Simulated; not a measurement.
# Cl2N2Ti2, PBE: a self-consistent calculation at fixed positions

Program: an electronic-structure code (development build), plane waves with its own PAW datasets. The cell is strained, with displaced atoms. It was generated, and needn't be a real material.

## Input

Lengths are in Å, energies in eV and positions fractional. Keys for the starting density, mixing and convergence are left out.

```yaml
crystal:
  lattice:
    - [3.970399, -0.011536, -0.016288]
    - [-0.009547, 3.315799, -0.016166]
    - [-0.032282, -0.038718, 7.974647]
  atoms:
    - { symbol: Cl, position: [0.006659, 0.014016, 0.330988] }
    - { symbol: Cl, position: [0.488125, 0.492383, 0.669519] }
    - { symbol: "N", position: [0.016849, 0.006913, 0.944473] }
    - { symbol: "N", position: [0.512369, 0.486677, 0.049393] }
    - { symbol: Ti, position: [0.00116, 0.527653, 0.098274] }
    - { symbol: Ti, position: [0.490792, 0.983215, 0.897335] }
kpoints:
  mp_grid: { grid: [5, 5, 3], shift: [0.0, 0.0, 0.0] }
magnetization:
  spin_polarized: false
scf:
  occupations: { method: fermi_dirac }
  lower_state_search: "off"
hamiltonian:
  pseudopotentials: { kind: paw }
  xc: pbe
basis:
  ecutwfc: 420
```

## Result

- Free energy: -7935.4637 eV per cell, -1322.5773 eV per atom (its zero depends on the PAW datasets)
- Energy extrapolated to zero smearing: -7935.4632 eV per cell
- Valence electrons: 48
- k-points at the start of the run: 38
- Spin: not polarised

Electrons near each atom are the smooth valence density's integral over a sphere (radii in Å: Cl 1.28, N 1.02, Ti 1.40). The spheres may overlap, only waves up to 11 Å⁻¹ are summed, and the values aren't ionic charges.

| Atom | Electrons |
|---|---|
| Cl 1 | 6.21 |
| Cl 2 | 6.23 |
| N 3 | 4.96 |
| N 4 | 4.95 |
| Ti 5 | 11.38 |
| Ti 6 | 11.46 |

Long-wave Fourier components of the smooth valence density, as its integral over the cell times exp(-iG·r), in electrons:

| h k l | d, Å | Re | Im |
|---|---|---|---|
| 0 0 1 | 7.974 | 20.4 | 0.43 |
| 0 0 2 | 3.987 | 6.74 | 0.42 |
| 1 0 0 | 3.970 | 0.00 | -1.23 |
| 1 0 -1 | 3.566 | -0.56 | 14.2 |
| 1 0 1 | 3.542 | 0.68 | -14.7 |
| 0 1 0 | 3.316 | 0.07 | 1.16 |
| 0 1 -1 | 3.072 | -0.20 | -2.91 |
| 0 1 1 | 3.051 | 0.00 | 5.86 |
| 1 0 -2 | 2.825 | -0.43 | 3.74 |
| 1 0 2 | 2.802 | 0.86 | -3.73 |
| 0 0 3 | 2.658 | 5.17 | 0.00 |
| 0 1 -2 | 2.562 | -0.84 | -19.5 |
| 1 -1 0 | 2.552 | -1.18 | -1.24 |
| 1 1 0 | 2.538 | -1.15 | -0.35 |

This state isn't known to be the ground state.
